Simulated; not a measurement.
# EuPd5, PBE +U: a self-consistent calculation at fixed positions

Program: an electronic-structure code (development build), plane waves with its own PAW datasets. The cell is a known structure type with other elements put in, at an estimated volume. It was generated, and needn't be a real material.

## Input

Lengths are in Å, energies in eV and positions fractional. Keys for the starting density, mixing and convergence are left out.

```yaml
crystal:
  lattice:
    - [2.66071896, 4.60849741, 0.0]
    - [-2.66071896, 4.60849741, 0.0]
    - [0.0, 0.0, 4.3671569]
  atoms:
    - { symbol: Eu, position: [0.0, 0.0, 0.0] }
    - { symbol: Pd, position: [0.5, 0.5, 0.5] }
    - { symbol: Pd, position: [0.5, 0.0, 0.5] }
    - { symbol: Pd, position: [0.0, 0.5, 0.5] }
    - { symbol: Pd, position: [0.3333, 0.3334, 0.0] }
    - { symbol: Pd, position: [0.6666, 0.6667, 0.0] }
kpoints:
  mp_grid: { grid: [4, 4, 4], shift: [0.0, 0.0, 0.5] }
magnetization:
  spin_polarized: true
scf:
  occupations: { method: fermi_dirac }
hamiltonian:
  pseudopotentials: { kind: paw }
  xc: pbe
  hubbard:
    projectors: all-electron-ortho-atomic
    sites: [{ species: Eu, l: f, u_eff: 6.1 }]
basis:
  ecutwfc: 420
```

## Result

- Free energy: -43632.6023 eV per cell, -7272.1004 eV per atom (its zero depends on the PAW datasets)
- Energy extrapolated to zero smearing: -43632.5016 eV per cell
- Valence electrons: 107
- k-points at the start of the run: 14
- Spin: collinear
- Total spin moment of the cell: about 6.9 μB

Electrons near each atom are the smooth valence density's integral over a sphere (radii in Å: Eu 1.40, Pd 1.40). The spheres may overlap, only waves up to 11 Å⁻¹ are summed, and the values aren't ionic charges. The spin moments are the program's own, from other spheres that don't overlap.

| Atom | Electrons | Spin moment, μB |
|---|---|---|
| Eu 1 | 14.89 | 6.88 |
| Pd 2 | 17.43 | -0.03 |
| Pd 3 | 17.43 | -0.03 |
| Pd 4 | 17.43 | -0.03 |
| Pd 5 | 17.40 | -0.02 |
| Pd 6 | 17.40 | -0.02 |

Eigenvalues of the Hubbard occupation matrices (spin up; spin down):

- Eu 1 4f: 0.98 0.99 0.99 0.99 0.99 0.99 0.99; 0.00 0.00 0.00 0.00 0.00 0.00 0.00

Long-wave Fourier components of the smooth valence density, as the integral over the cell of the density times exp(-iG·r), in electrons:

| h k l | d, Å | Re | Im |
|---|---|---|---|
| 0 1 0 | 4.609 | -16.7 | 0.00 |
| 1 0 0 | 4.609 | -16.7 | 0.00 |
| 1 1 0 | 4.609 | -16.7 | 0.00 |
| 0 0 1 | 4.367 | -1.80 | 0.00 |
| 0 1 1 | 3.170 | 10.2 | 0.00 |
| 0 1 -1 | 3.170 | 10.2 | 0.00 |
| 1 0 1 | 3.170 | 10.2 | 0.00 |
| 1 0 -1 | 3.170 | 10.2 | 0.00 |
| 1 1 1 | 3.170 | 10.2 | 0.00 |
| 1 1 -1 | 3.170 | 10.2 | 0.00 |
| 1 -1 0 | 2.661 | 19.1 | 0.01 |
| 1 2 0 | 2.661 | 19.1 | -0.01 |
| 2 1 0 | 2.661 | 19.1 | 0.01 |
| 0 2 0 | 2.304 | 25.3 | 0.01 |

This state isn't known to be the ground state.
